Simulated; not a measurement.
# Au3Ga3I3, r2SCAN with spin-orbit coupling: a self-consistent calculation at fixed positions

Program: an electronic-structure code (development build), plane waves with its own PAW datasets. The cell is a known structure type with other elements put in, then strained and with its atoms displaced. It was generated, and needn't be a real material.

## Input

Lengths are in Å, energies in eV and positions fractional. Keys for the starting density, mixing and convergence are left out.

```yaml
crystal:
  lattice:
    - [8.498448, 0.031845, -0.010416]
    - [-4.221645, 7.293264, -0.020947]
    - [-0.004769, -0.013829, 3.872021]
  atoms:
    - { symbol: Au, position: [0.999402, 0.021604, 0.985762] }
    - { symbol: Au, position: [0.31511, 0.684374, 0.511606] }
    - { symbol: Au, position: [0.716042, 0.37372, 0.448968] }
    - { symbol: Ga, position: [0.298921, 0.029238, 0.51157] }
    - { symbol: Ga, position: [0.728857, 0.70829, 0.545593] }
    - { symbol: Ga, position: [0.04531, 0.319505, 0.437257] }
    - { symbol: I, position: [0.584284, 0.994242, 0.01176] }
    - { symbol: I, position: [0.398567, 0.396983, 0.974286] }
    - { symbol: I, position: [0.008243, 0.633232, 0.92691] }
kpoints:
  mp_grid: { grid: [3, 3, 5], shift: [0.5, 0.5, 0.5] }
magnetization:
  noncollinear: true
  spin_orbit: true
scf:
  occupations: { method: fermi_dirac }
hamiltonian:
  pseudopotentials: { kind: paw_fr }
  xc: r2scan
basis:
  ecutwfc: 500
```

## Result

- Free energy: -73324.5144 eV per cell, -8147.1683 eV per atom (its zero depends on the PAW datasets)
- Energy extrapolated to zero smearing: -73324.4528 eV per cell
- Valence electrons: 147
- k-points at the start of the run: 23
- Spin: spinor wavefunctions, with every site's spin moment under 0.01 μB

Electrons near each atom are the smooth valence density's integral over a sphere (radii in Å: Au 1.40, Ga 1.40, I 1.40). The spheres may overlap, only waves up to 11 Å⁻¹ are summed, and the values aren't ionic charges.

| Atom | Electrons |
|---|---|
| Au 1 | 17.71 |
| Au 2 | 17.70 |
| Au 3 | 17.70 |
| Ga 4 | 11.57 |
| Ga 5 | 11.58 |
| Ga 6 | 11.59 |
| I 7 | 15.03 |
| I 8 | 15.04 |
| I 9 | 15.05 |

Long-wave Fourier components of the smooth valence density, as its integral over the cell times exp(-iG·r), in electrons:

| h k l | d, Å | Re | Im |
|---|---|---|---|
| 1 0 0 | 7.371 | 2.83 | -3.96 |
| 1 -1 0 | 7.323 | -3.98 | -3.73 |
| 0 1 0 | 7.309 | -5.46 | 2.37 |
| 2 -1 0 | 4.249 | 20.2 | -0.36 |
| 1 1 0 | 4.241 | 4.67 | -2.71 |
| 1 -2 0 | 4.213 | 9.22 | 13.5 |
| 0 0 1 | 3.872 | -7.63 | 3.97 |
| 2 0 0 | 3.686 | 3.45 | 1.98 |
| 2 -2 0 | 3.662 | 14.0 | 0.47 |
| 0 2 0 | 3.654 | 11.8 | -0.49 |
| 1 0 -1 | 3.436 | 4.24 | -0.83 |
| 0 1 -1 | 3.432 | 31.2 | -2.42 |
| 1 -1 1 | 3.425 | 20.8 | 8.29 |
| 1 -1 -1 | 3.421 | 12.0 | -1.57 |

This state isn't known to be the ground state.
